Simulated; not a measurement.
# LaAg, r2SCAN: a self-consistent calculation at fixed positions

Program: an electronic-structure code (development build), plane waves with its own PAW datasets. The cell matches entry 9008798 of the Crystallography Open Database, at 1.078 times its volume per atom.

## Input

Lengths are in Å, energies in eV and positions fractional. Keys for the starting density, mixing and convergence are left out.

```yaml
crystal:
  lattice:
    - [3.855247, 0.0, 0.0]
    - [0.0, 3.855247, 0.0]
    - [0.0, 0.0, 3.855247]
  atoms:
    - { symbol: La, position: [0.5, 0.5, 0.5] }
    - { symbol: Ag, position: [0.0, 0.0, 0.0] }
kpoints:
  mp_grid: { grid: [5, 5, 5], shift: [0.0, 0.0, 0.0] }
magnetization:
  spin_polarized: false
scf:
  occupations: { method: fermi_dirac }
  lower_state_search: "off"
hamiltonian:
  pseudopotentials: { kind: paw }
  xc: r2scan
basis:
  ecutwfc: 500
```

## Result

- Free energy: -13869.1593 eV per cell, -6934.5796 eV per atom (its zero depends on the PAW datasets)
- Energy extrapolated to zero smearing: -13869.1261 eV per cell
- Valence electrons: 30
- k-points at the start of the run: 10
- Spin: not polarised

Electrons near each atom are the smooth valence density's integral over a sphere (radii in Å: La 1.40, Ag 1.40). The spheres may overlap, only waves up to 11 Å⁻¹ are summed, and the values aren't ionic charges.

| Atom | Electrons |
|---|---|
| La 1 | 8.13 |
| Ag 2 | 18.09 |

Long-wave Fourier components of the smooth valence density, as its integral over the cell times exp(-iG·r), in electrons:

| h k l | d, Å | Re | Im |
|---|---|---|---|
| 0 0 1 | 3.855 | 9.14 | 0.00 |
| 0 1 0 | 3.855 | 9.14 | 0.00 |
| 1 0 0 | 3.855 | 9.14 | 0.00 |
| 0 1 1 | 2.726 | 15.0 | 0.00 |
| 0 1 -1 | 2.726 | 15.0 | 0.00 |
| 1 0 1 | 2.726 | 15.0 | 0.00 |
| 1 0 -1 | 2.726 | 15.0 | 0.00 |
| 1 1 0 | 2.726 | 15.0 | 0.00 |
| 1 -1 0 | 2.726 | 15.0 | 0.00 |
| 1 1 1 | 2.226 | 7.32 | 0.00 |
| 1 1 -1 | 2.226 | 7.32 | 0.00 |
| 1 -1 1 | 2.226 | 7.32 | 0.00 |
| 1 -1 -1 | 2.226 | 7.32 | 0.00 |
| 0 0 2 | 1.928 | 9.08 | 0.00 |

This state isn't known to be the ground state.
